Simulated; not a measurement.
# YbIn3, a composed functional: a self-consistent calculation at fixed positions

Program: an electronic-structure code (development build), plane waves with its own PAW datasets. The cell is a known structure type with other elements put in, then strained and with its atoms displaced. It was generated, and needn't be a real material.

## Input

Lengths are in Å, energies in eV and positions fractional. Keys for the starting density, mixing and convergence are left out.

```yaml
crystal:
  lattice:
    - [4.555147, 0.061458, -0.048924]
    - [0.061458, 4.526292, -0.077684]
    - [-0.048924, -0.077684, 4.55045]
  atoms:
    - { symbol: Yb, position: [0.998515, 0.010974, 0.03083], spin: 1.0 }
    - { symbol: In, position: [0.987945, 0.46098, 0.3956] }
    - { symbol: In, position: [0.536043, 0.125426, 0.432743] }
    - { symbol: In, position: [0.512306, 0.485359, 0.014483] }
kpoints:
  mp_grid: { grid: [2, 2, 2], shift: [0, 0, 0] }
magnetization:
  spin_polarized: true
scf:
  occupations: { method: fermi_dirac }
hamiltonian:
  pseudopotentials: { kind: paw }
  xc: { exchange: pbe, correlation: pbe, exx: { coeff: 0.384 } }
basis:
  ecutwfc: 420
```

## Result

The hybrid ran on the mesh above. Its free energy and density were then corrected to a 4×4×4 mesh, by adding the change that a PBE run showed between the two meshes.

- Free energy: -30597.0019 eV per cell, -7649.2505 eV per atom (its zero depends on the PAW datasets)
- Valence electrons: 63
- k-points at the start of the run: 8
- Spin: collinear, with every site's spin moment under 0.01 μB

Electrons near each atom are the smooth valence density's integral over a sphere (radii in Å: Yb 1.40, In 1.40). The spheres may overlap, only waves up to 11 Å⁻¹ are summed, and the values aren't ionic charges.

| Atom | Electrons |
|---|---|
| Yb 1 | 22.33 |
| In 2 | 11.73 |
| In 3 | 11.75 |
| In 4 | 11.66 |

Long-wave Fourier components of the smooth valence density, as the integral over the cell of the density times exp(-iG·r), in electrons:

| h k l | d, Å | Re | Im |
|---|---|---|---|
| 1 0 0 | 4.553 | 10.1 | 3.97 |
| 0 0 1 | 4.548 | 12.5 | -15.0 |
| 0 1 0 | 4.523 | 7.34 | -11.8 |
| 0 1 -1 | 3.263 | 13.7 | 5.06 |
| 1 1 0 | 3.252 | 13.4 | 3.37 |
| 1 0 -1 | 3.252 | 8.50 | 3.03 |
| 1 0 1 | 3.185 | 10.9 | -5.63 |
| 1 -1 0 | 3.167 | 10.2 | -2.82 |
| 0 1 1 | 3.154 | 5.96 | 4.52 |
| 1 1 -1 | 2.696 | 29.4 | -6.18 |
| 1 -1 1 | 2.610 | 30.8 | 5.09 |
| 1 1 1 | 2.598 | 30.2 | -2.43 |
| 1 -1 -1 | 2.588 | 31.8 | -0.46 |
| 2 0 0 | 2.277 | 29.7 | -2.23 |

This state isn't known to be the ground state.
